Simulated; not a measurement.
# Ir3Bi, a composed functional: a self-consistent calculation at fixed positions

Program: an electronic-structure code (development build), plane waves with its own PAW datasets. The cell is a known structure type with other elements put in, at an estimated volume. It was generated, and needn't be a real material.

## Input

Lengths are in Å, energies in eV and positions fractional. Keys for the starting density, mixing and convergence are left out.

```yaml
crystal:
  lattice:
    - [4.244487, 0.0, 0.0]
    - [0.0, 4.244487, 0.0]
    - [0.0, 0.0, 4.244487]
  atoms:
    - { symbol: Ir, position: [0.0, 0.5, 0.5] }
    - { symbol: Ir, position: [0.5, 0.0, 0.5] }
    - { symbol: Ir, position: [0.5, 0.5, 0.0] }
    - { symbol: Bi, position: [0.0, 0.0, 0.0] }
kpoints:
  mp_grid: { grid: [3, 3, 3], shift: [0, 0, 0] }
magnetization:
  spin_polarized: false
scf:
  occupations: { method: fermi_dirac }
hamiltonian:
  pseudopotentials: { kind: paw }
  xc: { preset: r2scan0, exx: 0.213 }
basis:
  ecutwfc: 500
```

## Result

The hybrid ran on the mesh above. Its free energy and density were then corrected to a 4×4×4 mesh, by adding the change that an r2SCAN run showed between the two meshes.

- Free energy: -48242.4146 eV per cell, -12060.6037 eV per atom (its zero depends on the PAW datasets)
- Valence electrons: 66
- k-points at the start of the run: 4
- Spin: not polarised

Electrons near each atom are the smooth valence density's integral over a sphere (radii in Å: Ir 1.40, Bi 1.40). The spheres may overlap, only waves up to 11 Å⁻¹ are summed, and the values aren't ionic charges.

| Atom | Electrons |
|---|---|
| Ir 1 | 15.73 |
| Ir 2 | 15.73 |
| Ir 3 | 15.73 |
| Bi 4 | 12.76 |

Long-wave Fourier components of the smooth valence density, as its integral over the cell times exp(-iG·r), in electrons:

| h k l | d, Å | Re | Im |
|---|---|---|---|
| 0 0 1 | 4.245 | -2.39 | 0.00 |
| 0 1 0 | 4.245 | -2.39 | 0.00 |
| 1 0 0 | 4.245 | -2.39 | 0.00 |
| 0 1 1 | 3.001 | -2.11 | 0.00 |
| 0 1 -1 | 3.001 | -2.11 | 0.00 |
| 1 0 1 | 3.001 | -2.11 | 0.00 |
| 1 0 -1 | 3.001 | -2.11 | 0.00 |
| 1 1 0 | 3.001 | -2.11 | 0.00 |
| 1 -1 0 | 3.001 | -2.11 | 0.00 |
| 1 1 1 | 2.451 | 29.6 | 0.00 |
| 1 1 -1 | 2.451 | 29.6 | 0.00 |
| 1 -1 1 | 2.451 | 29.6 | 0.00 |
| 1 -1 -1 | 2.451 | 29.6 | 0.00 |
| 0 0 2 | 2.122 | 23.8 | 0.00 |

This state isn't known to be the ground state.
